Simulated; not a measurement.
# O8Hg6As2, r2SCAN: a self-consistent calculation at fixed positions

Program: an electronic-structure code (development build), plane waves with its own PAW datasets. The cell is a known structure type with other elements put in, at an estimated volume. It was generated, and needn't be a real material.

## Input

Lengths are in Å, energies in eV and positions fractional. Keys for the starting density, mixing and convergence are left out.

```yaml
crystal:
  lattice:
    - [6.382886, 0.0, 0.0]
    - [0.0, 6.382886, 0.0]
    - [0.0, 0.0, 6.382886]
  atoms:
    - { symbol: O, position: [0.35, 0.35, 0.35] }
    - { symbol: O, position: [0.85, 0.15, 0.15] }
    - { symbol: O, position: [0.65, 0.65, 0.35] }
    - { symbol: O, position: [0.15, 0.85, 0.15] }
    - { symbol: O, position: [0.35, 0.65, 0.65] }
    - { symbol: O, position: [0.85, 0.85, 0.85] }
    - { symbol: O, position: [0.65, 0.35, 0.65] }
    - { symbol: O, position: [0.15, 0.15, 0.85] }
    - { symbol: Hg, position: [0.5, 0.25, 0.0] }
    - { symbol: Hg, position: [0.75, 0.0, 0.5] }
    - { symbol: Hg, position: [0.5, 0.75, 0.0] }
    - { symbol: Hg, position: [0.25, 0.0, 0.5] }
    - { symbol: Hg, position: [0.0, 0.5, 0.25] }
    - { symbol: Hg, position: [0.0, 0.5, 0.75] }
    - { symbol: As, position: [0.0, 0.0, 0.0] }
    - { symbol: As, position: [0.5, 0.5, 0.5] }
kpoints:
  mp_grid: { grid: [3, 3, 3], shift: [0.0, 0.0, 0.0] }
magnetization:
  spin_polarized: false
scf:
  occupations: { method: tetrahedron }
  lower_state_search: "off"
hamiltonian:
  pseudopotentials: { kind: paw }
  xc: r2scan
basis:
  ecutwfc: 500
```

## Result

- Free energy: -97232.3309 eV per cell, -6077.0207 eV per atom (its zero depends on the PAW datasets)
- Valence electrons: 198
- k-points at the start of the run: 4
- Spin: not polarised

Electrons near each atom are the smooth valence density's integral over a sphere (radii in Å: O 0.95, Hg 1.40, As 1.40). The spheres may overlap, only waves up to 11 Å⁻¹ are summed, and the values aren't ionic charges.

| Atom | Electrons |
|---|---|
| O 1 | 5.78 |
| O 2 | 5.78 |
| O 3 | 5.78 |
| O 4 | 5.78 |
| O 5 | 5.78 |
| O 6 | 5.78 |
| O 7 | 5.78 |
| O 8 | 5.78 |
| Hg 9 | 18.39 |
| Hg 10 | 18.39 |
| Hg 11 | 18.39 |
| Hg 12 | 18.39 |
| Hg 13 | 18.39 |
| Hg 14 | 18.39 |
| As 15 | 17.31 |
| As 16 | 17.31 |

Long-wave Fourier components of the smooth valence density, as its integral over the cell times exp(-iG·r), in electrons:

| h k l | d, Å | Re | Im |
|---|---|---|---|
| 0 1 1 | 4.513 | 6.74 | 0.00 |
| 0 1 -1 | 4.513 | 6.74 | 0.00 |
| 1 0 1 | 4.513 | 6.74 | 0.00 |
| 1 0 -1 | 4.513 | 6.74 | 0.00 |
| 1 1 0 | 4.513 | 6.74 | 0.00 |
| 1 -1 0 | 4.513 | 6.74 | 0.00 |
| 0 0 2 | 3.191 | 35.1 | 0.00 |
| 0 2 0 | 3.191 | 35.1 | 0.00 |
| 2 0 0 | 3.191 | 35.1 | 0.00 |
| 0 1 2 | 2.854 | 48.0 | 0.00 |
| 0 1 -2 | 2.854 | 48.0 | 0.00 |
| 0 2 1 | 2.854 | -48.0 | 0.00 |
| 0 2 -1 | 2.854 | -48.0 | 0.00 |
| 1 0 2 | 2.854 | -48.0 | 0.00 |

This state isn't known to be the ground state.
